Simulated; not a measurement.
# VK3O8C, PBE: a self-consistent calculation at fixed positions

Program: an electronic-structure code (development build), plane waves with its own PAW datasets. The cell is strained, with displaced atoms. It was generated, and needn't be a real material.

## Input

Lengths are in Å, energies in eV and positions fractional. Keys for the starting density, mixing and convergence are left out.

```yaml
crystal:
  lattice:
    - [4.62687298, 4.71284496, 0.00750099]
    - [4.6441884, -4.72960723, -0.02543177]
    - [3.14247399, -0.022325, -4.7969147]
  atoms:
    - { symbol: V, position: [0.4270342, 0.41596771, 0.78744932] }
    - { symbol: K, position: [0.00190805, 0.99740274, 0.72017494] }
    - { symbol: K, position: [0.76452187, 0.32156553, 0.16980525] }
    - { symbol: K, position: [0.34499749, 0.76886934, 0.15330259] }
    - { symbol: O, position: [0.30566334, 0.3039827, 0.13621219] }
    - { symbol: O, position: [0.67276416, 0.6597633, 0.72636382] }
    - { symbol: O, position: [0.64842783, 0.63835633, 0.36111454] }
    - { symbol: O, position: [0.92823783, 0.92441897, 0.30002617] }
    - { symbol: O, position: [0.44516661, 0.1694537, 0.69432991] }
    - { symbol: O, position: [0.15436712, 0.45266843, 0.72689224] }
    - { symbol: O, position: [0.65699707, 0.23214712, 0.71912611] }
    - { symbol: O, position: [0.22410814, 0.64803188, 0.7230073] }
    - { symbol: C, position: [0.75933606, 0.77016003, 0.44556408] }
kpoints:
  mp_grid: { grid: [3, 3, 4], shift: [0.0, 0.5, 0.0] }
magnetization:
  spin_polarized: false
scf:
  occupations: { method: fermi_dirac }
  lower_state_search: "off"
hamiltonian:
  pseudopotentials: { kind: paw }
  xc: pbe
basis:
  ecutwfc: 420
```

## Result

- Free energy: -12317.2623 eV per cell, -947.4817 eV per atom (its zero depends on the PAW datasets)
- Energy extrapolated to zero smearing: -12317.2620 eV per cell
- Valence electrons: 92
- k-points at the start of the run: 19
- Spin: not polarised

Electrons near each atom are the smooth valence density's integral over a sphere (radii in Å: V 1.40, K 1.40, O 0.95, C 1.06). The spheres may overlap, only waves up to 11 Å⁻¹ are summed, and the values aren't ionic charges.

| Atom | Electrons |
|---|---|
| V 1 | 13.69 |
| K 2 | 7.82 |
| K 3 | 7.85 |
| K 4 | 7.83 |
| O 5 | 5.64 |
| O 6 | 5.86 |
| O 7 | 5.75 |
| O 8 | 5.94 |
| O 9 | 5.62 |
| O 10 | 5.82 |
| O 11 | 5.59 |
| O 12 | 5.81 |
| C 13 | 5.37 |

Long-wave Fourier components of the smooth valence density, as its integral over the cell times exp(-iG·r), in electrons:

| h k l | d, Å | Re | Im |
|---|---|---|---|
| 1 0 0 | 5.991 | -13.1 | -1.23 |
| 0 1 0 | 5.986 | -13.1 | -2.89 |
| 0 1 1 | 4.906 | 5.83 | -17.3 |
| 1 0 1 | 4.873 | 6.69 | -17.0 |
| 0 0 1 | 4.791 | -1.28 | 17.0 |
| 1 -1 0 | 4.721 | 17.3 | -1.09 |
| 1 1 1 | 4.428 | -14.7 | 1.27 |
| 1 1 0 | 3.873 | 13.8 | 12.3 |
| 1 -1 -1 | 3.374 | -7.65 | -2.92 |
| 1 -1 1 | 3.351 | -5.43 | 5.88 |
| 0 2 1 | 3.239 | 6.59 | 22.0 |
| 2 0 1 | 3.221 | 8.38 | 20.9 |
| 1 0 -1 | 3.151 | -11.8 | -1.97 |
| 0 1 -1 | 3.140 | -11.7 | 0.94 |

This state isn't known to be the ground state.
